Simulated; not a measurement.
# Sr2, a composed functional: a self-consistent calculation at fixed positions

Program: an electronic-structure code (development build), plane waves with its own PAW datasets. The cell is a known structure type with other elements put in, at an estimated volume. It was generated, and needn't be a real material.

## Input

Lengths are in Å, energies in eV and positions fractional. Keys for the starting density, mixing and convergence are left out.

```yaml
crystal:
  lattice:
    - [2.212044, 3.831366, 0.0]
    - [-2.212044, 3.831366, 0.0]
    - [0.0, -2.554244, 3.89324]
  atoms:
    - { symbol: Sr, position: [0.76619, 0.76619, 0.29857] }
    - { symbol: Sr, position: [0.23381, 0.23381, 0.70143] }
kpoints:
  mp_grid: { grid: [5, 5, 5], shift: [0.0, 0.0, 0.5] }
magnetization:
  spin_polarized: false
scf:
  occupations: { method: fermi_dirac }
  lower_state_search: "off"
hamiltonian:
  pseudopotentials: { kind: paw }
  xc: { exchange: rpbe, correlation: lda }
basis:
  ecutwfc: 420
```

## Result

- Free energy: -7185.4737 eV per cell, -3592.7369 eV per atom (its zero depends on the PAW datasets)
- Energy extrapolated to zero smearing: -7185.4633 eV per cell
- Valence electrons: 20
- k-points at the start of the run: 19
- Spin: not polarised

Electrons near each atom are the smooth valence density's integral over a sphere (radii in Å: Sr 1.40). The spheres may overlap, only waves up to 11 Å⁻¹ are summed, and the values aren't ionic charges.

| Atom | Electrons |
|---|---|
| Sr 1 | 8.23 |
| Sr 2 | 8.23 |

Long-wave Fourier components of the smooth valence density, as its integral over the cell times exp(-iG·r), in electrons:

| h k l | d, Å | Re | Im |
|---|---|---|---|
| 0 0 1 | 3.893 | -3.58 | 0.00 |
| 0 1 0 | 3.640 | 1.13 | 0.00 |
| 1 0 0 | 3.640 | 1.13 | 0.00 |
| 1 1 -1 | 3.640 | 1.13 | 0.00 |
| 1 1 0 | 3.204 | -9.48 | 0.00 |
| 0 1 -1 | 3.204 | -9.48 | 0.00 |
| 1 0 -1 | 3.204 | -9.48 | 0.00 |
| 0 1 1 | 2.322 | 5.98 | 0.00 |
| 1 0 1 | 2.322 | 5.98 | 0.00 |
| 1 1 -2 | 2.322 | 5.98 | 0.00 |
| 1 2 -1 | 2.212 | 5.95 | 0.00 |
| 1 -1 0 | 2.212 | 5.95 | 0.00 |
| 2 1 -1 | 2.212 | 5.95 | 0.00 |
| 0 1 -2 | 1.994 | 2.29 | 0.00 |

This state isn't known to be the ground state.
